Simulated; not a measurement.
# Br3NLi5, r2SCAN: a self-consistent calculation at fixed positions

Program: an electronic-structure code (development build), plane waves with its own PAW datasets. The cell is a crystal's, with a point defect. It was generated, and needn't be a real material.

## Input

Lengths are in Å, energies in eV and positions fractional. Keys for the starting density, mixing and convergence are left out.

```yaml
crystal:
  lattice:
    - [-0.068389, 4.498813, 4.390868]
    - [4.414432, 0.01779, 4.304688]
    - [4.468794, 4.466997, -0.036573]
  atoms:
    - { symbol: Br, position: [0.988454, 0.000988, 0.007546] }
    - { symbol: Br, position: [0.728836, 0.765795, 0.758437] }
    - { symbol: Br, position: [0.257681, 0.24984, 0.241209] }
    - { symbol: "N", position: [0.506647, 0.502248, 0.505358] }
    - { symbol: Li, position: [0.31215, 0.681618, 0.324811] }
    - { symbol: Li, position: [0.323421, 0.664795, 0.684285] }
    - { symbol: Li, position: [0.670898, 0.313251, 0.323978] }
    - { symbol: Li, position: [0.310771, 0.325415, 0.696989] }
    - { symbol: Li, position: [0.686373, 0.685661, 0.31532] }
kpoints:
  mp_grid: { grid: [4, 4, 4], shift: [0.5, 0.0, 0.5] }
magnetization:
  spin_polarized: false
scf:
  occupations: { method: fermi_dirac }
  lower_state_search: "off"
hamiltonian:
  pseudopotentials: { kind: paw }
  xc: r2scan
basis:
  ecutwfc: 500
```

## Result

- Free energy: -9794.6571 eV per cell, -1088.2952 eV per atom (its zero depends on the PAW datasets)
- Energy extrapolated to zero smearing: -9794.5458 eV per cell
- Valence electrons: 41
- k-points at the start of the run: 32
- Spin: not polarised

Electrons near each atom are the smooth valence density's integral over a sphere (radii in Å: Br 1.40, N 1.02, Li 1.40). The spheres may overlap, only waves up to 11 Å⁻¹ are summed, and the values aren't ionic charges.

| Atom | Electrons |
|---|---|
| Br 1 | 6.09 |
| Br 2 | 6.03 |
| Br 3 | 6.04 |
| N 4 | 5.11 |
| Li 5 | 3.50 |
| Li 6 | 4.05 |
| Li 7 | 3.55 |
| Li 8 | 3.69 |
| Li 9 | 3.84 |

Long-wave Fourier components of the smooth valence density, as its integral over the cell times exp(-iG·r), in electrons:

| h k l | d, Å | Re | Im |
|---|---|---|---|
| 1 0 0 | 5.197 | -5.28 | -1.60 |
| 0 0 1 | 5.147 | -3.65 | -2.01 |
| 1 1 1 | 5.090 | -4.56 | -1.49 |
| 0 1 0 | 5.062 | -4.00 | 1.99 |
| 0 1 1 | 4.474 | 3.85 | -0.55 |
| 1 0 1 | 4.474 | 7.14 | 0.87 |
| 1 1 0 | 4.365 | 3.56 | 0.64 |
| 1 0 -1 | 3.169 | 10.3 | 0.55 |
| 1 -1 0 | 3.168 | 13.7 | 2.41 |
| 1 1 2 | 3.159 | 13.5 | 0.42 |
| 2 1 1 | 3.142 | 13.2 | 1.85 |
| 0 1 -1 | 3.107 | 13.1 | -1.24 |
| 1 2 1 | 3.082 | 10.2 | -0.77 |
| 1 -1 -1 | 2.718 | 1.54 | -1.52 |

This state isn't known to be the ground state.
